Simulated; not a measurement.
# Pd8Ta4, r2SCAN +U: a self-consistent calculation at fixed positions

Program: an electronic-structure code (development build), plane waves with its own PAW datasets. The cell is a slab in vacuum. It was generated, and needn't be a real material.

## Input

Lengths are in Å, energies in eV and positions fractional. Keys for the starting density, mixing and convergence are left out.

```yaml
crystal:
  lattice:
    - [3.726185, 0.0, 0.0]
    - [-1.871507, 5.933322, 0.0]
    - [0.0, 0.0, 19.673167]
  atoms:
    - { symbol: Pd, position: [0.265831, 0.420817, 0.043507] }
    - { symbol: Pd, position: [0.140704, 0.121998, 0.170905] }
    - { symbol: Pd, position: [0.898381, 0.82621, 0.264223] }
    - { symbol: Pd, position: [0.811506, 0.478518, 0.36712] }
    - { symbol: Pd, position: [0.648847, 0.219617, 0.033462] }
    - { symbol: Pd, position: [0.479826, 0.838922, 0.136758] }
    - { symbol: Pd, position: [0.274158, 0.444688, 0.244445] }
    - { symbol: Pd, position: [0.042842, 0.110455, 0.336779] }
    - { symbol: Ta, position: [0.928425, 0.854919, 0.045675] }
    - { symbol: Ta, position: [0.67769, 0.502095, 0.14248] }
    - { symbol: Ta, position: [0.598512, 0.138799, 0.256282] }
    - { symbol: Ta, position: [0.396734, 0.776474, 0.351071] }
kpoints:
  mp_grid: { grid: [5, 3, 1], shift: [0.5, 0.0, 0.0] }
magnetization:
  spin_polarized: false
scf:
  occupations: { method: gaussian, width: 0.0102 }
  lower_state_search: "off"
hamiltonian:
  pseudopotentials: { kind: paw }
  xc: r2scan
  hubbard:
    projectors: all-electron-ortho-atomic
    sites: [{ species: Pd, l: d, u: 3.47, j: 0.49 }]
basis:
  ecutwfc: 500
```

## Result

- Free energy: -95645.8435 eV per cell, -7970.4870 eV per atom (its zero depends on the PAW datasets)
- Energy extrapolated to zero smearing: -95645.8431 eV per cell
- Valence electrons: 196
- k-points at the start of the run: 8
- Spin: not polarised

Electrons near each atom are the smooth valence density's integral over a sphere (radii in Å: Pd 1.40, Ta 1.40). The spheres may overlap, only waves up to 11 Å⁻¹ are summed, and the values aren't ionic charges.

| Atom | Electrons |
|---|---|
| Pd 1 | 17.93 |
| Pd 2 | 17.96 |
| Pd 3 | 18.10 |
| Pd 4 | 17.40 |
| Pd 5 | 17.86 |
| Pd 6 | 17.79 |
| Pd 7 | 17.83 |
| Pd 8 | 18.03 |
| Ta 9 | 10.98 |
| Ta 10 | 11.31 |
| Ta 11 | 11.69 |
| Ta 12 | 11.22 |

Eigenvalues of the Hubbard occupation matrices (for one spin):

- Pd 1 4d: 0.90 0.92 0.95 0.96 0.97
- Pd 2 4d: 0.92 0.93 0.93 0.94 0.96
- Pd 3 4d: 0.90 0.92 0.93 0.94 0.96
- Pd 4 4d: 0.91 0.93 0.93 0.95 0.97
- Pd 5 4d: 0.92 0.93 0.95 0.96 0.97
- Pd 6 4d: 0.91 0.91 0.93 0.94 0.94
- Pd 7 4d: 0.91 0.93 0.93 0.94 0.95
- Pd 8 4d: 0.91 0.92 0.93 0.94 0.96

Long-wave Fourier components of the smooth valence density, as the integral over the cell of the density times exp(-iG·r), in electrons:

| h k l | d, Å | Re | Im |
|---|---|---|---|
| 0 0 1 | 19.673 | 44.7 | -138 |
| 0 0 2 | 9.837 | -33.4 | -19.1 |
| 0 0 3 | 6.558 | 35.2 | -13.6 |
| 0 1 0 | 5.933 | 2.09 | -13.9 |
| 0 1 1 | 5.681 | -1.91 | -17.7 |
| 0 1 -1 | 5.681 | 5.40 | -5.30 |
| 0 1 2 | 5.081 | -14.6 | -14.0 |
| 0 1 -2 | 5.081 | -10.1 | -3.04 |
| 0 0 4 | 4.918 | -1.18 | -37.2 |
| 0 1 3 | 4.400 | -6.79 | -1.05 |
| 0 1 -3 | 4.400 | -6.83 | -21.7 |
| 0 0 5 | 3.935 | 7.79 | -3.63 |
| 0 1 4 | 3.787 | -3.94 | -15.9 |
| 0 1 -4 | 3.787 | 2.65 | -16.1 |

This state isn't known to be the ground state.
